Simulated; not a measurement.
# Ni3SbSiPb2, r2SCAN: a self-consistent calculation at fixed positions

Program: an electronic-structure code (development build), plane waves with its own PAW datasets. The cell is a crystal's, with a point defect. It was generated, and needn't be a real material.

## Input

Lengths are in Å, energies in eV and positions fractional. Keys for the starting density, mixing and convergence are left out.

```yaml
crystal:
  lattice:
    - [2.669801, 4.618353, 0.014011]
    - [-2.666077, 4.616203, 0.026576]
    - [-0.011894, -3.058318, 4.498998]
  atoms:
    - { symbol: Ni, position: [0.995332, 0.98349, 0.498512], spin: 2.0 }
    - { symbol: Ni, position: [0.499052, 0.009035, 0.49856], spin: 2.0 }
    - { symbol: Ni, position: [0.004072, 0.497206, 0.513813], spin: 2.0 }
    - { symbol: Sb, position: [0.319832, 0.272003, 0.872784] }
    - { symbol: Si, position: [0.727125, 0.734736, 0.177732] }
    - { symbol: Pb, position: [0.499347, 0.495303, 0.515521] }
    - { symbol: Pb, position: [0.959245, 0.986786, 0.947125] }
kpoints:
  mp_grid: { grid: [4, 4, 4], shift: [0.0, 0.0, 0.5] }
magnetization:
  spin_polarized: true
scf:
  occupations: { method: fermi_dirac, width: 0.0451 }
hamiltonian:
  pseudopotentials: { kind: paw }
  xc: r2scan
basis:
  ecutwfc: 500
```

## Result

- Free energy: -48512.5753 eV per cell, -6930.3679 eV per atom (its zero depends on the PAW datasets)
- Energy extrapolated to zero smearing: -48512.5653 eV per cell
- Valence electrons: 101
- k-points at the start of the run: 32
- Spin: collinear, with every site's spin moment under 0.01 μB

Electrons near each atom are the smooth valence density's integral over a sphere (radii in Å: Ni 1.38, Sb 1.40, Si 1.40, Pb 1.40). The spheres may overlap, only waves up to 11 Å⁻¹ are summed, and the values aren't ionic charges.

| Atom | Electrons |
|---|---|
| Ni 1 | 18.32 |
| Ni 2 | 18.45 |
| Ni 3 | 18.27 |
| Sb 4 | 13.64 |
| Si 5 | 3.96 |
| Pb 6 | 12.28 |
| Pb 7 | 12.29 |

Long-wave Fourier components of the smooth valence density, as its integral over the cell times exp(-iG·r), in electrons:

| h k l | d, Å | Re | Im |
|---|---|---|---|
| 0 0 1 | 4.512 | -38.8 | 11.6 |
| 0 1 0 | 4.382 | 13.8 | -8.05 |
| 1 0 0 | 4.374 | 10.2 | -5.62 |
| 1 1 -1 | 4.358 | 13.1 | 6.07 |
| 1 1 0 | 3.830 | -7.82 | 11.7 |
| 1 0 -1 | 3.816 | -8.30 | -3.95 |
| 0 1 -1 | 3.800 | -7.11 | -5.56 |
| 0 1 1 | 2.741 | 5.69 | -5.63 |
| 1 0 1 | 2.731 | 2.94 | -3.04 |
| 1 1 -2 | 2.718 | 5.26 | 5.88 |
| 1 -1 0 | 2.668 | 8.53 | -2.58 |
| 2 1 -1 | 2.667 | 8.62 | -0.01 |
| 1 2 -1 | 2.665 | 9.18 | -3.69 |
| 1 1 1 | 2.345 | 3.76 | -0.88 |

This state isn't known to be the ground state.
